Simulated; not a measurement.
# Ce2S2Te, revPBE: a self-consistent calculation at fixed positions

Program: an electronic-structure code (development build), plane waves with its own PAW datasets. The cell is a known structure type with other elements put in, at an estimated volume. It was generated, and needn't be a real material.

## Input

Lengths are in Å, energies in eV and positions fractional. Keys for the starting density, mixing and convergence are left out.

```yaml
crystal:
  lattice:
    - [4.61779507, 0.0, 0.0]
    - [-2.30889803, 3.99913103, 0.0]
    - [0.0, 0.0, 7.70740961]
  atoms:
    - { symbol: Ce, position: [0.3333, 0.6667, 0.26589] }
    - { symbol: Ce, position: [0.6667, 0.3333, 0.73411] }
    - { symbol: S, position: [0.3333, 0.6667, 0.63633] }
    - { symbol: S, position: [0.6667, 0.3333, 0.36367] }
    - { symbol: Te, position: [0.0, 0.0, 0.0] }
kpoints:
  mp_grid: { grid: [5, 5, 3], shift: [0.0, 0.0, 0.0] }
magnetization:
  spin_polarized: false
scf:
  occupations: { method: fermi_dirac }
  lower_state_search: "off"
hamiltonian:
  pseudopotentials: { kind: paw }
  xc: revpbe
basis:
  ecutwfc: 420
```

## Result

- Free energy: -21969.6742 eV per cell, -4393.9348 eV per atom (its zero depends on the PAW datasets)
- Energy extrapolated to zero smearing: -21969.3793 eV per cell
- Valence electrons: 52
- k-points at the start of the run: 24
- Spin: not polarised

Electrons near each atom are the smooth valence density's integral over a sphere (radii in Å: Ce 1.40, S 1.32, Te 1.40). The spheres may overlap, only waves up to 11 Å⁻¹ are summed, and the values aren't ionic charges.

| Atom | Electrons |
|---|---|
| Ce 1 | 9.32 |
| Ce 2 | 9.32 |
| S 3 | 5.46 |
| S 4 | 5.46 |
| Te 5 | 14.21 |

Long-wave Fourier components of the smooth valence density, as its integral over the cell times exp(-iG·r), in electrons:

| h k l | d, Å | Re | Im |
|---|---|---|---|
| 0 0 1 | 7.707 | 5.57 | 0.00 |
| 0 1 0 | 3.999 | 1.02 | 0.00 |
| 1 0 0 | 3.999 | 1.02 | 0.00 |
| 1 -1 0 | 3.999 | 1.01 | 0.00 |
| 0 0 2 | 3.854 | -2.33 | 0.00 |
| 0 1 1 | 3.550 | 19.2 | 0.00 |
| 0 1 -1 | 3.550 | 8.11 | 0.00 |
| 1 0 1 | 3.550 | 8.11 | 0.00 |
| 1 0 -1 | 3.550 | 19.2 | 0.00 |
| 1 -1 1 | 3.550 | 19.2 | 0.00 |
| 1 -1 -1 | 3.550 | 8.11 | 0.00 |
| 0 1 2 | 2.775 | 15.6 | 0.00 |
| 0 1 -2 | 2.775 | 10.5 | 0.00 |
| 1 0 2 | 2.775 | 10.5 | 0.00 |

This state isn't known to be the ground state.
